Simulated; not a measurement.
# Cu2O4Rb2, RPBE: a self-consistent calculation at fixed positions

Program: an electronic-structure code (development build), plane waves with its own PAW datasets. The cell is strained, with displaced atoms. It was generated, and needn't be a real material.

## Input

Lengths are in Å, energies in eV and positions fractional. Keys for the starting density, mixing and convergence are left out.

```yaml
crystal:
  lattice:
    - [4.862054, -0.002633, 0.000956]
    - [2.434337, -6.144294, 0.002991]
    - [-0.001086, 0.002271, -5.536046]
  atoms:
    - { symbol: Cu, position: [0.008356, 0.999118, 0.753925] }
    - { symbol: Cu, position: [0.001689, 0.998179, 0.25055] }
    - { symbol: O, position: [0.115681, 0.785133, 0.997609] }
    - { symbol: O, position: [0.899759, 0.213529, 0.50505] }
    - { symbol: O, position: [0.883521, 0.212916, 0.01423] }
    - { symbol: O, position: [0.105129, 0.793607, 0.502615] }
    - { symbol: Rb, position: [0.309188, 0.391014, 0.763418] }
    - { symbol: Rb, position: [0.695367, 0.611555, 0.246574] }
kpoints:
  mp_grid: { grid: [4, 3, 3], shift: [0.0, 0.5, 0.5] }
magnetization:
  spin_polarized: false
scf:
  occupations: { method: methfessel_paxton, width: 0.2518 }
  lower_state_search: "off"
hamiltonian:
  pseudopotentials: { kind: paw }
  xc: rpbe
basis:
  ecutwfc: 420
```

## Result

- Free energy: -22083.7331 eV per cell, -2760.4666 eV per atom (its zero depends on the PAW datasets)
- Energy extrapolated to zero smearing: -22083.7378 eV per cell
- Valence electrons: 80
- k-points at the start of the run: 19
- Spin: not polarised

Electrons near each atom are the smooth valence density's integral over a sphere (radii in Å: Cu 1.40, O 0.95, Rb 1.40). The spheres may overlap, only waves up to 11 Å⁻¹ are summed, and the values aren't ionic charges.

| Atom | Electrons |
|---|---|
| Cu 1 | 19.30 |
| Cu 2 | 19.37 |
| O 3 | 5.58 |
| O 4 | 5.55 |
| O 5 | 5.58 |
| O 6 | 5.58 |
| Rb 7 | 7.49 |
| Rb 8 | 7.49 |

Long-wave Fourier components of the smooth valence density, as the integral over the cell of the density times exp(-iG·r), in electrons:

| h k l | d, Å | Re | Im |
|---|---|---|---|
| 0 1 0 | 6.143 | 29.4 | 0.33 |
| 0 0 1 | 5.536 | 1.07 | -0.18 |
| 1 1 0 | 4.523 | 46.2 | -0.91 |
| 1 0 0 | 4.519 | 45.4 | -1.09 |
| 0 1 -1 | 4.114 | -7.38 | -0.06 |
| 0 1 1 | 4.111 | 6.60 | -0.21 |
| 1 1 -1 | 3.504 | 9.48 | 0.57 |
| 1 1 1 | 3.501 | -8.45 | 0.73 |
| 1 0 -1 | 3.501 | -10.7 | 0.05 |
| 1 0 1 | 3.501 | 9.93 | -0.41 |
| 1 2 0 | 3.134 | 29.5 | -0.47 |
| 1 -1 0 | 3.131 | 28.9 | -1.23 |
| 0 2 0 | 3.071 | 14.2 | 0.73 |
| 0 0 2 | 2.768 | -18.1 | 0.20 |

This state isn't known to be the ground state.
